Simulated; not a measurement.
# Co2Fe2, LDA: a self-consistent calculation at fixed positions

Program: an electronic-structure code (development build), plane waves with its own PAW datasets. The cell is strained, with displaced atoms. It was generated, and needn't be a real material.

## Input

Lengths are in Å, energies in eV and positions fractional. Keys for the starting density, mixing and convergence are left out.

```yaml
crystal:
  lattice:
    - [5.835205, 0.000304, 2.1e-05]
    - [0.000152, 2.917571, -0.000868]
    - [1.1e-05, -0.000868, 2.915532]
  atoms:
    - { symbol: Co, position: [0.007439, 0.00366, 0.963466] }
    - { symbol: Co, position: [0.53055, 0.997421, 0.985799] }
    - { symbol: Fe, position: [0.231102, 0.472802, 0.50102] }
    - { symbol: Fe, position: [0.758427, 0.559665, 0.524409] }
kpoints:
  mp_grid: { grid: [3, 6, 6], shift: [0.0, 0.5, 0.5] }
magnetization:
  spin_polarized: false
scf:
  occupations: { method: fermi_dirac }
  lower_state_search: "off"
hamiltonian:
  pseudopotentials: { kind: paw }
  xc: lda
basis:
  ecutwfc: 420
```

## Result

- Free energy: -18962.5179 eV per cell, -4740.6295 eV per atom (its zero depends on the PAW datasets)
- Energy extrapolated to zero smearing: -18962.2727 eV per cell
- Valence electrons: 66
- k-points at the start of the run: 54
- Spin: not polarised

Electrons near each atom are the smooth valence density's integral over a sphere (radii in Å: Co 1.39, Fe 1.40). The spheres may overlap, only waves up to 11 Å⁻¹ are summed, and the values aren't ionic charges.

| Atom | Electrons |
|---|---|
| Co 1 | 16.94 |
| Co 2 | 16.74 |
| Fe 3 | 15.71 |
| Fe 4 | 15.89 |

Long-wave Fourier components of the smooth valence density, as its integral over the cell times exp(-iG·r), in electrons:

| h k l | d, Å | Re | Im |
|---|---|---|---|
| 1 0 0 | 5.835 | 2.76 | 2.32 |
| 2 0 0 | 2.918 | 1.75 | -7.32 |
| 0 1 0 | 2.918 | 3.27 | 2.14 |
| 0 0 1 | 2.916 | 2.09 | 5.76 |
| 1 1 0 | 2.610 | -7.19 | 1.73 |
| 1 -1 0 | 2.610 | 4.11 | 2.66 |
| 1 0 1 | 2.608 | -3.46 | 3.47 |
| 1 0 -1 | 2.608 | -0.24 | 0.02 |
| 2 1 0 | 2.063 | 34.3 | -5.21 |
| 2 -1 0 | 2.063 | 35.6 | -1.64 |
| 0 1 -1 | 2.063 | 36.0 | -3.52 |
| 2 0 1 | 2.062 | 35.7 | -1.75 |
| 2 0 -1 | 2.062 | 34.9 | -5.07 |
| 0 1 1 | 2.062 | 35.1 | 0.11 |

This state isn't known to be the ground state.
